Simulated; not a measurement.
# H2Os2Sr, PBE: a self-consistent calculation at fixed positions

Program: an electronic-structure code (development build), plane waves with its own PAW datasets. The cell is a known structure type with other elements put in, then strained and with its atoms displaced. It was generated, and needn't be a real material.

## Input

Lengths are in Å, energies in eV and positions fractional. Keys for the starting density, mixing and convergence are left out.

```yaml
crystal:
  lattice:
    - [2.278578, 3.959704, 0.004054]
    - [-2.281367, 3.961314, 0.022975]
    - [-0.019741, 0.016281, 4.694917]
  atoms:
    - { symbol: H, position: [0.340826, 0.327258, 0.092403] }
    - { symbol: H, position: [0.65196, 0.679306, 0.88065] }
    - { symbol: Os, position: [0.357077, 0.324408, 0.472686] }
    - { symbol: Os, position: [0.689106, 0.632662, 0.562496] }
    - { symbol: Sr, position: [0.965595, 0.0154, 0.965259] }
kpoints:
  mp_grid: { grid: [5, 5, 4], shift: [0.5, 0.0, 0.5] }
magnetization:
  spin_polarized: false
scf:
  occupations: { method: fermi_dirac, width: 0.0257 }
  lower_state_search: "off"
hamiltonian:
  pseudopotentials: { kind: paw }
  xc: pbe
basis:
  ecutwfc: 420
```

## Result

- Free energy: -26343.2547 eV per cell, -5268.6509 eV per atom (its zero depends on the PAW datasets)
- Energy extrapolated to zero smearing: -26343.2503 eV per cell
- Valence electrons: 44
- k-points at the start of the run: 50
- Spin: not polarised

Electrons near each atom are the smooth valence density's integral over a sphere (radii in Å: H 0.66, Os 1.40, Sr 1.40). The spheres may overlap, only waves up to 11 Å⁻¹ are summed, and the values aren't ionic charges.

| Atom | Electrons |
|---|---|
| H 1 | 0.64 |
| H 2 | 0.81 |
| Os 3 | 14.65 |
| Os 4 | 14.88 |
| Sr 5 | 8.05 |

Long-wave Fourier components of the smooth valence density, as its integral over the cell times exp(-iG·r), in electrons:

| h k l | d, Å | Re | Im |
|---|---|---|---|
| 0 0 1 | 4.695 | -15.9 | 4.32 |
| 1 1 0 | 3.960 | -4.36 | 0.83 |
| 0 1 0 | 3.953 | -7.36 | -2.31 |
| 1 0 0 | 3.951 | -6.20 | 2.95 |
| 0 1 1 | 3.040 | 9.09 | 0.57 |
| 1 1 1 | 3.038 | 16.7 | 0.09 |
| 1 0 -1 | 3.029 | 18.0 | -0.46 |
| 1 0 1 | 3.017 | 7.07 | 0.71 |
| 1 1 -1 | 3.017 | 6.05 | -0.05 |
| 0 1 -1 | 3.008 | 18.3 | 1.99 |
| 0 0 2 | 2.347 | 14.1 | -1.09 |
| 1 2 0 | 2.285 | 16.5 | 1.60 |
| 2 1 0 | 2.284 | 16.4 | -0.91 |
| 1 -1 0 | 2.280 | 15.9 | -2.46 |

This state isn't known to be the ground state.
